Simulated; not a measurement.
# Co4As2, r2SCAN: a self-consistent calculation at fixed positions

Program: an electronic-structure code (development build), plane waves with its own PAW datasets. The cell is a known structure type with other elements put in, at an estimated volume. It was generated, and needn't be a real material.

## Input

Lengths are in Å, energies in eV and positions fractional. Keys for the starting density, mixing and convergence are left out.

```yaml
crystal:
  lattice:
    - [0.0, 3.882282, 0.0]
    - [3.882282, 0.0, 0.0]
    - [1.941141, 1.941141, -6.568851]
  atoms:
    - { symbol: Co, position: [0.5, 0.0, 0.0] }
    - { symbol: Co, position: [0.0, 0.5, 0.0] }
    - { symbol: Co, position: [0.325, 0.325, 0.35] }
    - { symbol: Co, position: [0.675, 0.675, 0.65] }
    - { symbol: As, position: [0.136, 0.136, 0.728] }
    - { symbol: As, position: [0.864, 0.864, 0.272] }
kpoints:
  mp_grid: { grid: [5, 5, 3], shift: [0.5, 0.5, 0.0] }
magnetization:
  spin_polarized: false
scf:
  occupations: { method: methfessel_paxton, width: 0.0238 }
  lower_state_search: "off"
hamiltonian:
  pseudopotentials: { kind: paw }
  xc: r2scan
basis:
  ecutwfc: 500
```

## Result

- Free energy: -30250.6286 eV per cell, -5041.7714 eV per atom (its zero depends on the PAW datasets)
- Energy extrapolated to zero smearing: -30250.6287 eV per cell
- Valence electrons: 98
- k-points at the start of the run: 24
- Spin: not polarised

Electrons near each atom are the smooth valence density's integral over a sphere (radii in Å: Co 1.39, As 1.40). The spheres may overlap, only waves up to 11 Å⁻¹ are summed, and the values aren't ionic charges.

| Atom | Electrons |
|---|---|
| Co 1 | 16.39 |
| Co 2 | 16.39 |
| Co 3 | 16.19 |
| Co 4 | 16.19 |
| As 5 | 14.01 |
| As 6 | 14.01 |

Long-wave Fourier components of the smooth valence density, as the integral over the cell of the density times exp(-iG·r), in electrons:

| h k l | d, Å | Re | Im |
|---|---|---|---|
| 0 0 1 | 6.569 | 9.34 | 0.00 |
| 0 1 0 | 3.723 | 2.27 | 0.00 |
| 0 1 1 | 3.723 | 2.27 | 0.00 |
| 1 0 0 | 3.723 | 2.27 | 0.00 |
| 1 0 1 | 3.723 | 2.27 | 0.00 |
| 0 0 2 | 3.284 | -2.10 | 0.00 |
| 0 1 2 | 2.905 | 8.01 | 0.00 |
| 0 1 -1 | 2.905 | 8.01 | 0.00 |
| 1 0 2 | 2.905 | 8.01 | 0.00 |
| 1 0 -1 | 2.905 | 8.01 | 0.00 |
| 1 1 1 | 2.745 | 18.8 | 0.00 |
| 1 -1 0 | 2.745 | 18.8 | 0.00 |
| 1 1 0 | 2.533 | -38.7 | 0.00 |
| 1 1 2 | 2.533 | -38.7 | 0.00 |

This state isn't known to be the ground state. Spin polarisation was switched off, and a magnetic state may lie much lower.
